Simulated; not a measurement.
# CrSi2, a composed functional: a self-consistent calculation at fixed positions

Program: an electronic-structure code (development build), plane waves with its own PAW datasets. The cell is a known structure type with other elements put in, at an estimated volume. It was generated, and needn't be a real material.

## Input

Lengths are in Å, energies in eV and positions fractional. Keys for the starting density, mixing and convergence are left out.

```yaml
crystal:
  lattice:
    - [0.0, 2.71698128, 2.71698128]
    - [2.71698128, 0.0, 2.71698128]
    - [2.71698128, 2.71698128, 0.0]
  atoms:
    - { symbol: Cr, position: [0.0, 0.0, 0.0], spin: 3.0 }
    - { symbol: Si, position: [0.25, 0.25, 0.25], spin: 0.0 }
    - { symbol: Si, position: [0.75, 0.75, 0.75], spin: 0.0 }
kpoints:
  mp_grid: { grid: [6, 6, 6], shift: [0, 0, 0] }
magnetization:
  spin_polarized: true
scf:
  occupations: { method: fermi_dirac }
hamiltonian:
  pseudopotentials: { kind: paw }
  xc:
    exchange: pbe
    correlation: pbe
    exx: { coeff: 0.398, omega: 0.105 }
basis:
  ecutwfc: 420
```

## Result

- Free energy: -4648.4885 eV per cell, -1549.4962 eV per atom (its zero depends on the PAW datasets)
- Energy extrapolated to zero smearing: -4648.4809 eV per cell
- Valence electrons: 22
- k-points at the start of the run: 16
- Spin: collinear
- Total spin moment of the cell: about 3.4 μB

Electrons near each atom are the smooth valence density's integral over a sphere (radii in Å: Cr 1.40, Si 1.40). The spheres may overlap, only waves up to 11 Å⁻¹ are summed, and the values aren't ionic charges. The spin moments are the program's own, from other spheres that don't overlap.

| Atom | Electrons | Spin moment, μB |
|---|---|---|
| Cr 1 | 14.30 | 3.00 |
| Si 2 | 3.83 | -0.02 |
| Si 3 | 3.83 | -0.02 |

Long-wave Fourier components of the smooth valence density, as the integral over the cell of the density times exp(-iG·r), in electrons:

| h k l | d, Å | Re | Im |
|---|---|---|---|
| 0 0 1 | 3.137 | 9.74 | 0.00 |
| 0 1 0 | 3.137 | 9.74 | 0.00 |
| 1 0 0 | 3.137 | 9.74 | 0.00 |
| 1 1 1 | 3.137 | 9.74 | 0.00 |
| 0 1 1 | 2.717 | 7.28 | 0.00 |
| 1 0 1 | 2.717 | 7.28 | 0.00 |
| 1 1 0 | 2.717 | 7.28 | 0.00 |
| 0 1 -1 | 1.921 | 6.17 | 0.00 |
| 1 0 -1 | 1.921 | 6.17 | 0.00 |
| 1 1 2 | 1.921 | 6.17 | 0.00 |
| 1 2 1 | 1.921 | 6.17 | 0.00 |
| 1 -1 0 | 1.921 | 6.17 | 0.00 |
| 2 1 1 | 1.921 | 6.17 | 0.00 |
| 0 1 2 | 1.638 | 5.08 | 0.00 |

This state isn't known to be the ground state.
